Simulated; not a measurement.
# La4B4Ge4, PBEsol: a self-consistent calculation at fixed positions

Program: an electronic-structure code (development build), plane waves with its own PAW datasets. The cell is a known structure type with other elements put in, at an estimated volume. It was generated, and needn't be a real material.

## Input

Lengths are in Å, energies in eV and positions fractional. Keys for the starting density, mixing and convergence are left out.

```yaml
crystal:
  lattice:
    - [2.022188, 3.502531, 0.0]
    - [-2.022188, 3.502531, 0.0]
    - [0.0, 0.0, 17.109367]
  atoms:
    - { symbol: La, position: [0.0, 0.0, 0.0] }
    - { symbol: La, position: [0.0, 0.0, 0.5] }
    - { symbol: La, position: [0.0, 0.0, 0.25] }
    - { symbol: La, position: [0.0, 0.0, 0.75] }
    - { symbol: B, position: [0.6667, 0.6666, 0.14673] }
    - { symbol: B, position: [0.3334, 0.3333, 0.64673] }
    - { symbol: B, position: [0.6667, 0.6666, 0.35327] }
    - { symbol: B, position: [0.3333, 0.3333, 0.85327] }
    - { symbol: Ge, position: [0.3333, 0.3334, 0.11419] }
    - { symbol: Ge, position: [0.6666, 0.6667, 0.61419] }
    - { symbol: Ge, position: [0.3333, 0.3334, 0.38581] }
    - { symbol: Ge, position: [0.6667, 0.6667, 0.88581] }
kpoints:
  mp_grid: { grid: [5, 5, 1], shift: [0.0, 0.0, 0.5] }
magnetization:
  spin_polarized: false
scf:
  occupations: { method: fermi_dirac, width: 0.1109 }
  lower_state_search: "off"
hamiltonian:
  pseudopotentials: { kind: paw }
  xc: pbesol
basis:
  ecutwfc: 420
```

## Result

- Free energy: -42273.1874 eV per cell, -3522.7656 eV per atom (its zero depends on the PAW datasets)
- Energy extrapolated to zero smearing: -42273.1210 eV per cell
- Valence electrons: 112
- k-points at the start of the run: 9
- Spin: not polarised

Electrons near each atom are the smooth valence density's integral over a sphere (radii in Å: La 1.40, B 1.15, Ge 1.40). The spheres may overlap, only waves up to 11 Å⁻¹ are summed, and the values aren't ionic charges.

| Atom | Electrons |
|---|---|
| La 1 | 8.26 |
| La 2 | 8.26 |
| La 3 | 8.23 |
| La 4 | 8.23 |
| B 5 | 2.42 |
| B 6 | 2.42 |
| B 7 | 2.42 |
| B 8 | 2.42 |
| Ge 9 | 13.02 |
| Ge 10 | 13.02 |
| Ge 11 | 13.02 |
| Ge 12 | 13.02 |

Long-wave Fourier components of the smooth valence density, as its integral over the cell times exp(-iG·r), in electrons:

| h k l | d, Å | Re | Im |
|---|---|---|---|
| 0 0 2 | 8.555 | 4.21 | 0.00 |
| 0 0 4 | 4.277 | -25.0 | 0.00 |
| 0 1 0 | 3.502 | -4.28 | 0.01 |
| 1 0 0 | 3.502 | -4.27 | 0.00 |
| 1 1 0 | 3.502 | -4.27 | 0.00 |
| 0 1 1 | 3.431 | -19.0 | 0.01 |
| 0 1 -1 | 3.431 | 19.0 | -0.01 |
| 1 0 1 | 3.431 | -19.0 | 0.00 |
| 1 0 -1 | 3.431 | 19.0 | 0.01 |
| 1 1 1 | 3.431 | 19.0 | 0.00 |
| 1 1 -1 | 3.431 | -19.0 | 0.01 |
| 0 1 2 | 3.241 | -1.97 | 0.00 |
| 0 1 -2 | 3.241 | -1.97 | 0.00 |
| 1 0 2 | 3.241 | -1.98 | 0.01 |

This state isn't known to be the ground state.
